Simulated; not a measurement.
# Cl2O4H4Ce2, a composed functional: a self-consistent calculation at fixed positions

Program: an electronic-structure code (development build), plane waves with its own PAW datasets. The cell is a known structure type with other elements put in, at an estimated volume. It was generated, and needn't be a real material.

## Input

Lengths are in Å, energies in eV and positions fractional. Keys for the starting density, mixing and convergence are left out.

```yaml
crystal:
  lattice:
    - [6.308781, 0.0, 0.0]
    - [0.0, 3.935753, 0.0]
    - [-2.726281, 0.0, 6.367025]
  atoms:
    - { symbol: Cl, position: [0.2446, 0.75, 0.4419] }
    - { symbol: Cl, position: [0.7554, 0.25, 0.5581] }
    - { symbol: O, position: [0.5653, 0.75, 0.1642] }
    - { symbol: O, position: [0.4347, 0.25, 0.8358] }
    - { symbol: H, position: [0.698, 0.75, 0.294] }
    - { symbol: H, position: [0.302, 0.25, 0.706] }
    - { symbol: Ce, position: [0.3102, 0.25, 0.1344] }
    - { symbol: Ce, position: [0.6898, 0.75, 0.8656] }
    - { symbol: O, position: [0.1044, 0.75, 0.916] }
    - { symbol: O, position: [0.8956, 0.25, 0.084] }
    - { symbol: H, position: [0.126, 0.75, 0.772] }
    - { symbol: H, position: [0.874, 0.25, 0.228] }
kpoints:
  mp_grid: { grid: [3, 5, 3], shift: [0.0, 0.0, 0.5] }
magnetization:
  spin_polarized: false
scf:
  occupations: { method: fermi_dirac }
  lower_state_search: "off"
hamiltonian:
  pseudopotentials: { kind: paw }
  xc: { exchange: pbe, correlation: pbe }
basis:
  ecutwfc: 420
```

## Result

- Free energy: -17657.2835 eV per cell, -1471.4403 eV per atom (its zero depends on the PAW datasets)
- Energy extrapolated to zero smearing: -17656.9583 eV per cell
- Valence electrons: 66
- k-points at the start of the run: 15
- Spin: not polarised

Electrons near each atom are the smooth valence density's integral over a sphere (radii in Å: Cl 1.28, O 0.95, H 0.66, Ce 1.40). The spheres may overlap, only waves up to 11 Å⁻¹ are summed, and the values aren't ionic charges.

| Atom | Electrons |
|---|---|
| Cl 1 | 6.23 |
| Cl 2 | 6.23 |
| O 3 | 5.87 |
| O 4 | 5.87 |
| H 5 | 1.08 |
| H 6 | 1.08 |
| Ce 7 | 9.25 |
| Ce 8 | 9.25 |
| O 9 | 5.77 |
| O 10 | 5.77 |
| H 11 | 0.84 |
| H 12 | 0.84 |

Long-wave Fourier components of the smooth valence density, as its integral over the cell times exp(-iG·r), in electrons:

| h k l | d, Å | Re | Im |
|---|---|---|---|
| 0 0 1 | 6.367 | 16.5 | 0.00 |
| 1 0 0 | 5.800 | -6.99 | 0.00 |
| 1 0 -1 | 5.498 | 4.43 | 0.00 |
| 1 0 1 | 3.634 | -4.05 | 0.00 |
| 1 0 -2 | 3.415 | 4.73 | 0.00 |
| 0 1 1 | 3.348 | -1.78 | 0.00 |
| 0 1 -1 | 3.348 | 1.78 | 0.00 |
| 1 1 0 | 3.257 | -0.12 | 0.00 |
| 1 -1 0 | 3.257 | 0.12 | 0.00 |
| 1 1 -1 | 3.200 | -0.70 | 0.00 |
| 1 -1 -1 | 3.200 | 0.70 | 0.00 |
| 0 0 2 | 3.183 | 2.81 | 0.00 |
| 2 0 -1 | 3.147 | 3.76 | 0.00 |
| 2 0 0 | 2.900 | -5.45 | 0.00 |

This state isn't known to be the ground state.
